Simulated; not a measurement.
# Be4Te4, PBE: a self-consistent calculation at fixed positions

Program: an electronic-structure code (development build), plane waves with its own PAW datasets. The cell is strained, with displaced atoms. It was generated, and needn't be a real material.

## Input

Lengths are in Å, energies in eV and positions fractional. Keys for the starting density, mixing and convergence are left out.

```yaml
crystal:
  lattice:
    - [-5.585657, 0.040897, -0.045033]
    - [0.045033, -0.095404, 5.536073]
    - [2.774447, 5.442396, 2.695149]
  atoms:
    - { symbol: Be, position: [0.015717, 0.006421, 0.003334] }
    - { symbol: Be, position: [0.499969, 0.49566, 0.002747] }
    - { symbol: Be, position: [0.771718, 0.732178, 0.50533] }
    - { symbol: Be, position: [0.262285, 0.242283, 0.498099] }
    - { symbol: Te, position: [0.883589, 0.123751, 0.253138] }
    - { symbol: Te, position: [0.359176, 0.628922, 0.253232] }
    - { symbol: Te, position: [0.627039, 0.867569, 0.744987] }
    - { symbol: Te, position: [0.111032, 0.374762, 0.753067] }
kpoints:
  mp_grid: { grid: [4, 4, 3], shift: [0.5, 0.0, 0.5] }
magnetization:
  spin_polarized: false
scf:
  occupations: { method: fermi_dirac }
  lower_state_search: "off"
hamiltonian:
  pseudopotentials: { kind: paw }
  xc: pbe
basis:
  ecutwfc: 420
```

## Result

- Free energy: -28293.3316 eV per cell, -3536.6665 eV per atom (its zero depends on the PAW datasets)
- Energy extrapolated to zero smearing: -28293.3316 eV per cell
- Valence electrons: 72
- k-points at the start of the run: 24
- Spin: not polarised

Electrons near each atom are the smooth valence density's integral over a sphere (radii in Å: Be 1.31, Te 1.40). The spheres may overlap, only waves up to 11 Å⁻¹ are summed, and the values aren't ionic charges.

| Atom | Electrons |
|---|---|
| Be 1 | 2.13 |
| Be 2 | 1.93 |
| Be 3 | 2.09 |
| Be 4 | 2.04 |
| Te 5 | 14.32 |
| Te 6 | 14.33 |
| Te 7 | 14.30 |
| Te 8 | 14.37 |

Long-wave Fourier components of the smooth valence density, as its integral over the cell times exp(-iG·r), in electrons:

| h k l | d, Å | Re | Im |
|---|---|---|---|
| 0 0 1 | 5.508 | -0.70 | -0.02 |
| 0 1 0 | 5.014 | -0.18 | 0.61 |
| 1 0 0 | 5.010 | 2.39 | -0.54 |
| 1 0 -1 | 4.952 | 2.74 | 0.01 |
| 0 1 1 | 4.878 | -0.52 | -1.28 |
| 1 -1 -1 | 3.962 | 0.04 | -0.70 |
| 1 1 0 | 3.900 | -0.01 | -1.13 |
| 1 -1 0 | 3.271 | 1.94 | 40.1 |
| 1 1 -1 | 3.204 | 0.93 | 39.7 |
| 1 -1 -2 | 3.165 | 4.03 | -39.3 |
| 1 1 1 | 3.162 | 3.84 | -39.4 |
| 0 1 -1 | 3.109 | -0.16 | 0.15 |
| 1 0 1 | 3.088 | -1.44 | -0.78 |
| 1 0 -2 | 3.048 | -2.45 | -0.46 |

This state isn't known to be the ground state.
